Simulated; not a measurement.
# Sr2Pd4, r2SCAN: a self-consistent calculation at fixed positions

Program: an electronic-structure code (development build), plane waves with its own PAW datasets. The cell is strained, with displaced atoms. It was generated, and needn't be a real material.

## Input

Lengths are in Å, energies in eV and positions fractional. Keys for the starting density, mixing and convergence are left out.

```yaml
crystal:
  lattice:
    - [-0.002071, 3.860713, 3.863169]
    - [3.866499, 0.002258, 3.85884]
    - [3.868166, 3.858051, 0.000591]
  atoms:
    - { symbol: Sr, position: [0.020855, 0.008339, 0.986431] }
    - { symbol: Sr, position: [0.213997, 0.252536, 0.248507] }
    - { symbol: Pd, position: [0.616937, 0.616567, 0.657428] }
    - { symbol: Pd, position: [0.134093, 0.651519, 0.637227] }
    - { symbol: Pd, position: [0.569863, 0.602524, 0.135686] }
    - { symbol: Pd, position: [0.620319, 0.13035, 0.62081] }
kpoints:
  mp_grid: { grid: [4, 4, 4], shift: [0.5, 0.5, 0.5] }
magnetization:
  spin_polarized: false
scf:
  occupations: { method: fermi_dirac }
  lower_state_search: "off"
hamiltonian:
  pseudopotentials: { kind: paw }
  xc: r2scan
basis:
  ecutwfc: 500
```

## Result

- Free energy: -35056.3950 eV per cell, -5842.7325 eV per atom (its zero depends on the PAW datasets)
- Energy extrapolated to zero smearing: -35056.3616 eV per cell
- Valence electrons: 92
- k-points at the start of the run: 32
- Spin: not polarised

Electrons near each atom are the smooth valence density's integral over a sphere (radii in Å: Sr 1.40, Pd 1.40). The spheres may overlap, only waves up to 11 Å⁻¹ are summed, and the values aren't ionic charges.

| Atom | Electrons |
|---|---|
| Sr 1 | 8.18 |
| Sr 2 | 8.17 |
| Pd 3 | 17.47 |
| Pd 4 | 17.45 |
| Pd 5 | 17.49 |
| Pd 6 | 17.43 |

Long-wave Fourier components of the smooth valence density, as its integral over the cell times exp(-iG·r), in electrons:

| h k l | d, Å | Re | Im |
|---|---|---|---|
| 1 0 0 | 4.463 | -17.1 | 7.87 |
| 1 1 1 | 4.460 | -11.9 | -16.1 |
| 0 0 1 | 4.459 | -11.9 | 16.4 |
| 0 1 0 | 4.457 | -14.6 | 12.9 |
| 0 1 1 | 3.868 | -6.34 | 0.78 |
| 1 1 0 | 3.861 | 11.1 | -0.97 |
| 1 0 1 | 3.858 | -3.15 | -2.12 |
| 1 0 -1 | 2.734 | 8.49 | -1.84 |
| 1 -1 0 | 2.732 | 7.82 | 0.97 |
| 1 1 2 | 2.732 | 8.36 | -3.11 |
| 1 2 1 | 2.731 | 5.15 | 1.72 |
| 2 1 1 | 2.731 | 5.24 | 13.2 |
| 0 1 -1 | 2.727 | 7.90 | -0.48 |
| 1 -1 -1 | 2.333 | 13.2 | 17.2 |

This state isn't known to be the ground state.
